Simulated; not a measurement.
# Ba2YO6Re, PBE +U: a self-consistent calculation at fixed positions

Program: an electronic-structure code (development build), plane waves with its own PAW datasets. The cell matches entry 1525765 of the Crystallography Open Database, at 1.033 times its volume per atom.

## Input

Lengths are in Å, energies in eV and positions fractional. Keys for the starting density, mixing and convergence are left out.

```yaml
crystal:
  lattice:
    - [0.0, 4.181702, 4.181702]
    - [4.181702, 0.0, 4.181702]
    - [4.181702, 4.181702, 0.0]
  atoms:
    - { symbol: Ba, position: [0.25, 0.25, 0.25] }
    - { symbol: Ba, position: [0.75, 0.75, 0.75] }
    - { symbol: "Y", position: [0.5, 0.5, 0.5] }
    - { symbol: O, position: [0.75, 0.25, 0.25] }
    - { symbol: O, position: [0.25, 0.75, 0.25] }
    - { symbol: O, position: [0.25, 0.75, 0.75] }
    - { symbol: O, position: [0.75, 0.25, 0.75] }
    - { symbol: O, position: [0.25, 0.25, 0.75] }
    - { symbol: O, position: [0.75, 0.75, 0.25] }
    - { symbol: Re, position: [0.0, 0.0, 0.0] }
kpoints:
  mp_grid: { grid: [4, 4, 4], shift: [0.0, 0.0, 0.0] }
magnetization:
  spin_polarized: true
scf:
  occupations: { method: fermi_dirac, width: 0.0383 }
hamiltonian:
  pseudopotentials: { kind: paw }
  xc: pbe
  hubbard:
    projectors: all-electron-ortho-atomic
    sites:
      - { species: Re, l: d, u_eff: 3.06 }
      - { species: O, l: p, u_eff: 0.0 }
    v: [{ species: [Re, O], l: [d, p], v: 0.83, r_cut: 2.509 }]
basis:
  ecutwfc: 420
```

## Result

- Free energy: -30028.7079 eV per cell, -3002.8708 eV per atom (its zero depends on the PAW datasets)
- Energy extrapolated to zero smearing: -30028.7071 eV per cell
- Valence electrons: 82
- k-points at the start of the run: 36 (the crystal's symmetry wasn't imposed)
- Spin: collinear
- Total spin moment of the cell: about 2.0 μB

Electrons near each atom are the smooth valence density's integral over a sphere (radii in Å: Ba 1.40, Y 1.40, O 0.95, Re 1.40). The spheres may overlap, only waves up to 11 Å⁻¹ are summed, and the values aren't ionic charges. The spin moments are the program's own, from other spheres that don't overlap.

| Atom | Electrons | Spin moment, μB |
|---|---|---|
| Ba 1 | 7.37 | 0.00 |
| Ba 2 | 7.37 | 0.00 |
| Y 3 | 9.71 | 0.01 |
| O 4 | 5.69 | 0.03 |
| O 5 | 5.69 | 0.03 |
| O 6 | 5.69 | 0.03 |
| O 7 | 5.69 | 0.03 |
| O 8 | 5.69 | 0.03 |
| O 9 | 5.69 | 0.03 |
| Re 10 | 13.57 | 1.06 |

Long-wave Fourier components of the smooth valence density, as its integral over the cell times exp(-iG·r), in electrons:

| h k l | d, Å | Re | Im |
|---|---|---|---|
| 0 0 1 | 4.829 | 3.43 | 0.00 |
| 0 1 0 | 4.829 | 3.45 | 0.00 |
| 1 0 0 | 4.829 | 3.43 | 0.00 |
| 1 1 1 | 4.829 | 3.43 | 0.00 |
| 0 1 1 | 4.182 | 17.3 | 0.00 |
| 1 0 1 | 4.182 | 17.3 | 0.00 |
| 1 1 0 | 4.182 | 17.3 | 0.00 |
| 0 1 -1 | 2.957 | 10.9 | 0.00 |
| 1 0 -1 | 2.957 | 10.8 | 0.00 |
| 1 1 2 | 2.957 | 10.8 | 0.00 |
| 1 2 1 | 2.957 | 10.9 | 0.00 |
| 1 -1 0 | 2.957 | 10.9 | 0.00 |
| 2 1 1 | 2.957 | 10.8 | 0.00 |
| 0 1 2 | 2.522 | 2.21 | 0.00 |

This state isn't known to be the ground state.
